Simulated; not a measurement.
# Ag2Cd4Ga2S8, r2SCAN: a self-consistent calculation at fixed positions

Program: an electronic-structure code (development build), plane waves with its own PAW datasets. The cell is strained, with displaced atoms. It was generated, and needn't be a real material.

## Input

Lengths are in Å, energies in eV and positions fractional. Keys for the starting density, mixing and convergence are left out.

```yaml
crystal:
  lattice:
    - [7.723838, 0.048079, 0.039322]
    - [0.04099, 6.776445, -0.117324]
    - [0.031891, -0.111609, 6.517777]
  atoms:
    - { symbol: Ag, position: [0.987846, 0.346914, 0.510619] }
    - { symbol: Ag, position: [0.504131, 0.663163, 0.013296] }
    - { symbol: Cd, position: [0.260974, 0.823693, 0.499737] }
    - { symbol: Cd, position: [0.231936, 0.16395, 0.034021] }
    - { symbol: Cd, position: [0.749276, 0.822138, 0.496963] }
    - { symbol: Cd, position: [0.76461, 0.184857, 0.005652] }
    - { symbol: Ga, position: [0.501952, 0.317751, 0.499216] }
    - { symbol: Ga, position: [0.998336, 0.68406, 0.991394] }
    - { symbol: S, position: [0.261911, 0.169354, 0.405273] }
    - { symbol: S, position: [0.243171, 0.825317, 0.896545] }
    - { symbol: S, position: [0.716018, 0.170604, 0.407652] }
    - { symbol: S, position: [0.758709, 0.846422, 0.903852] }
    - { symbol: S, position: [0.015847, 0.678034, 0.361795] }
    - { symbol: S, position: [0.497033, 0.30285, 0.883929] }
    - { symbol: S, position: [0.51093, 0.62793, 0.386687] }
    - { symbol: S, position: [0.003865, 0.374381, 0.88143] }
kpoints:
  mp_grid: { grid: [3, 3, 3], shift: [0.5, 0.5, 0.0] }
magnetization:
  spin_polarized: false
scf:
  occupations: { method: fermi_dirac }
  lower_state_search: "off"
hamiltonian:
  pseudopotentials: { kind: paw }
  xc: r2scan
basis:
  ecutwfc: 500
```

## Result

- Free energy: -63117.1613 eV per cell, -3944.8226 eV per atom (its zero depends on the PAW datasets)
- Energy extrapolated to zero smearing: -63117.1613 eV per cell
- Valence electrons: 192
- k-points at the start of the run: 14
- Spin: not polarised

Electrons near each atom are the smooth valence density's integral over a sphere (radii in Å: Ag 1.40, Cd 1.40, Ga 1.40, S 1.32). The spheres may overlap, only waves up to 11 Å⁻¹ are summed, and the values aren't ionic charges.

| Atom | Electrons |
|---|---|
| Ag 1 | 18.18 |
| Ag 2 | 18.19 |
| Cd 3 | 18.94 |
| Cd 4 | 18.89 |
| Cd 5 | 18.87 |
| Cd 6 | 18.95 |
| Ga 7 | 12.65 |
| Ga 8 | 12.42 |
| S 9 | 5.57 |
| S 10 | 5.52 |
| S 11 | 5.69 |
| S 12 | 5.53 |
| S 13 | 5.55 |
| S 14 | 5.47 |
| S 15 | 5.58 |
| S 16 | 5.57 |

Long-wave Fourier components of the smooth valence density, as the integral over the cell of the density times exp(-iG·r), in electrons:

| h k l | d, Å | Re | Im |
|---|---|---|---|
| 1 0 0 | 7.723 | 1.32 | 1.65 |
| 0 1 0 | 6.773 | 3.21 | 0.58 |
| 0 0 1 | 6.515 | -0.25 | -4.56 |
| 1 1 0 | 5.124 | 1.29 | -10.3 |
| 1 -1 0 | 5.061 | -2.52 | 5.11 |
| 1 0 1 | 5.005 | -6.36 | 2.73 |
| 1 0 -1 | 4.955 | -0.99 | -3.52 |
| 0 1 -1 | 4.778 | 2.09 | -9.03 |
| 0 1 1 | 4.616 | 1.02 | -12.2 |
| 1 1 -1 | 4.066 | 10.5 | -2.85 |
| 1 -1 1 | 4.061 | 7.51 | -3.72 |
| 1 1 1 | 3.990 | 6.16 | -2.59 |
| 1 -1 -1 | 3.935 | 9.65 | 7.07 |
| 2 0 0 | 3.862 | -11.3 | 0.56 |

This state isn't known to be the ground state.
